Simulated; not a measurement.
# Na2Al2N8, r2SCAN: a self-consistent calculation at fixed positions

Program: an electronic-structure code (development build), plane waves with its own PAW datasets. The cell is a known structure type with other elements put in, at an estimated volume. It was generated, and needn't be a real material.

## Input

Lengths are in Å, energies in eV and positions fractional. Keys for the starting density, mixing and convergence are left out.

```yaml
crystal:
  lattice:
    - [3.468849, 0.0, 0.0]
    - [1.734425, -7.179512, 0.0]
    - [0.0, 0.0, -5.060231]
  atoms:
    - { symbol: Na, position: [0.3083, 0.3834, 0.75] }
    - { symbol: Na, position: [0.6917, 0.6166, 0.25] }
    - { symbol: Al, position: [0.0822, 0.8356, 0.75] }
    - { symbol: Al, position: [0.9178, 0.1644, 0.25] }
    - { symbol: "N", position: [0.1672, 0.6656, 0.4962] }
    - { symbol: "N", position: [0.8328, 0.3344, 0.9962] }
    - { symbol: "N", position: [0.8328, 0.3344, 0.5038] }
    - { symbol: "N", position: [0.1672, 0.6656, 0.0038] }
    - { symbol: "N", position: [0.0, 0.0, 0.0] }
    - { symbol: "N", position: [0.0, 0.0, 0.5] }
    - { symbol: "N", position: [0.5827, 0.8346, 0.75] }
    - { symbol: "N", position: [0.4173, 0.1654, 0.25] }
kpoints:
  mp_grid: { grid: [5, 3, 4], shift: [0.5, 0.0, 0.5] }
magnetization:
  spin_polarized: false
scf:
  occupations: { method: fermi_dirac, width: 0.063 }
  lower_state_search: "off"
hamiltonian:
  pseudopotentials: { kind: paw }
  xc: r2scan
basis:
  ecutwfc: 500
```

## Result

- Free energy: -7112.3751 eV per cell, -592.6979 eV per atom (its zero depends on the PAW datasets)
- Energy extrapolated to zero smearing: -7112.3216 eV per cell
- Valence electrons: 64
- k-points at the start of the run: 16
- Spin: not polarised

Electrons near each atom are the smooth valence density's integral over a sphere (radii in Å: Na 1.40, Al 1.40, N 1.02). The spheres may overlap, only waves up to 11 Å⁻¹ are summed, and the values aren't ionic charges.

| Atom | Electrons |
|---|---|
| Na 1 | 8.84 |
| Na 2 | 8.84 |
| Al 3 | 6.29 |
| Al 4 | 6.29 |
| N 5 | 4.53 |
| N 6 | 4.53 |
| N 7 | 4.53 |
| N 8 | 4.53 |
| N 9 | 4.69 |
| N 10 | 4.69 |
| N 11 | 4.67 |
| N 12 | 4.67 |

Long-wave Fourier components of the smooth valence density, as its integral over the cell times exp(-iG·r), in electrons:

| h k l | d, Å | Re | Im |
|---|---|---|---|
| 0 1 0 | 7.179 | -5.56 | 0.00 |
| 0 1 1 | 4.136 | 1.12 | 0.00 |
| 0 1 -1 | 4.136 | -1.12 | 0.00 |
| 0 2 0 | 3.590 | -2.77 | 0.00 |
| 1 0 0 | 3.372 | 4.74 | 0.00 |
| 1 1 0 | 3.372 | 4.74 | 0.00 |
| 0 2 1 | 2.928 | -20.2 | 0.00 |
| 0 2 -1 | 2.928 | 20.2 | 0.00 |
| 1 2 0 | 2.809 | 5.29 | 0.00 |
| 1 -1 0 | 2.809 | 5.29 | 0.00 |
| 1 0 1 | 2.806 | 9.17 | 0.00 |
| 1 0 -1 | 2.806 | -9.17 | 0.00 |
| 1 1 1 | 2.806 | -9.17 | 0.00 |
| 1 1 -1 | 2.806 | 9.17 | 0.00 |

This state isn't known to be the ground state.
